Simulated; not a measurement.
# Ag3Er3Ge3, PBE: a self-consistent calculation at fixed positions

Program: an electronic-structure code (development build), plane waves with its own PAW datasets. The cell is a slab in vacuum. It was generated, and needn't be a real material.

## Input

Lengths are in Å, energies in eV and positions fractional. Keys for the starting density, mixing and convergence are left out.

```yaml
crystal:
  lattice:
    - [7.069134, 0.0, 0.0]
    - [3.48328, 6.158192, 0.0]
    - [0.0, 0.0, 13.276241]
  atoms:
    - { symbol: Ag, position: [0.998753, 0.009892, 0.084957] }
    - { symbol: Ag, position: [0.344125, 0.328632, 0.233528] }
    - { symbol: Ag, position: [0.6576, 0.674888, 0.234705] }
    - { symbol: Er, position: [0.578672, 0.42668, 0.070232] }
    - { symbol: Er, position: [0.417672, 0.017043, 0.084481] }
    - { symbol: Er, position: [0.989464, 0.601397, 0.082084] }
    - { symbol: Ge, position: [0.23007, 0.770067, 0.233723] }
    - { symbol: Ge, position: [0.768158, 0.996645, 0.234329] }
    - { symbol: Ge, position: [0.993318, 0.256309, 0.235184] }
kpoints:
  mp_grid: { grid: [3, 3, 1], shift: [0.5, 0.5, 0.0] }
magnetization:
  spin_polarized: false
scf:
  occupations: { method: fermi_dirac }
  lower_state_search: "off"
hamiltonian:
  pseudopotentials: { kind: paw }
  xc: pbe
basis:
  ecutwfc: 420
```

## Result

- Free energy: -71912.7465 eV per cell, -7990.3052 eV per atom (its zero depends on the PAW datasets)
- Energy extrapolated to zero smearing: -71911.8482 eV per cell
- Valence electrons: 165
- k-points at the start of the run: 5
- Spin: not polarised

Electrons near each atom are the smooth valence density's integral over a sphere (radii in Å: Ag 1.40, Er 1.40, Ge 1.40). The spheres may overlap, only waves up to 11 Å⁻¹ are summed, and the values aren't ionic charges.

| Atom | Electrons |
|---|---|
| Ag 1 | 18.24 |
| Ag 2 | 18.09 |
| Ag 3 | 18.09 |
| Er 4 | 19.96 |
| Er 5 | 20.02 |
| Er 6 | 20.02 |
| Ge 7 | 12.76 |
| Ge 8 | 12.79 |
| Ge 9 | 12.74 |

Long-wave Fourier components of the smooth valence density, as its integral over the cell times exp(-iG·r), in electrons:

| h k l | d, Å | Re | Im |
|---|---|---|---|
| 0 0 1 | 13.276 | 79.9 | -118 |
| 0 0 2 | 6.638 | -31.0 | -79.2 |
| 0 1 0 | 6.158 | 1.35 | 0.13 |
| 1 0 0 | 6.153 | -0.65 | 1.67 |
| 1 1 0 | 6.109 | -0.22 | 1.37 |
| 0 1 1 | 5.587 | 2.61 | -1.52 |
| 0 1 -1 | 5.587 | 1.10 | 0.70 |
| 1 0 1 | 5.583 | 1.64 | 2.02 |
| 1 0 -1 | 5.583 | 0.77 | 0.30 |
| 1 1 1 | 5.550 | 3.13 | 3.93 |
| 1 1 -1 | 5.550 | 1.76 | -1.47 |
| 0 1 2 | 4.515 | 1.27 | -5.32 |
| 0 1 -2 | 4.515 | 0.18 | 2.68 |
| 1 0 2 | 4.513 | 1.98 | -1.38 |

This state isn't known to be the ground state.
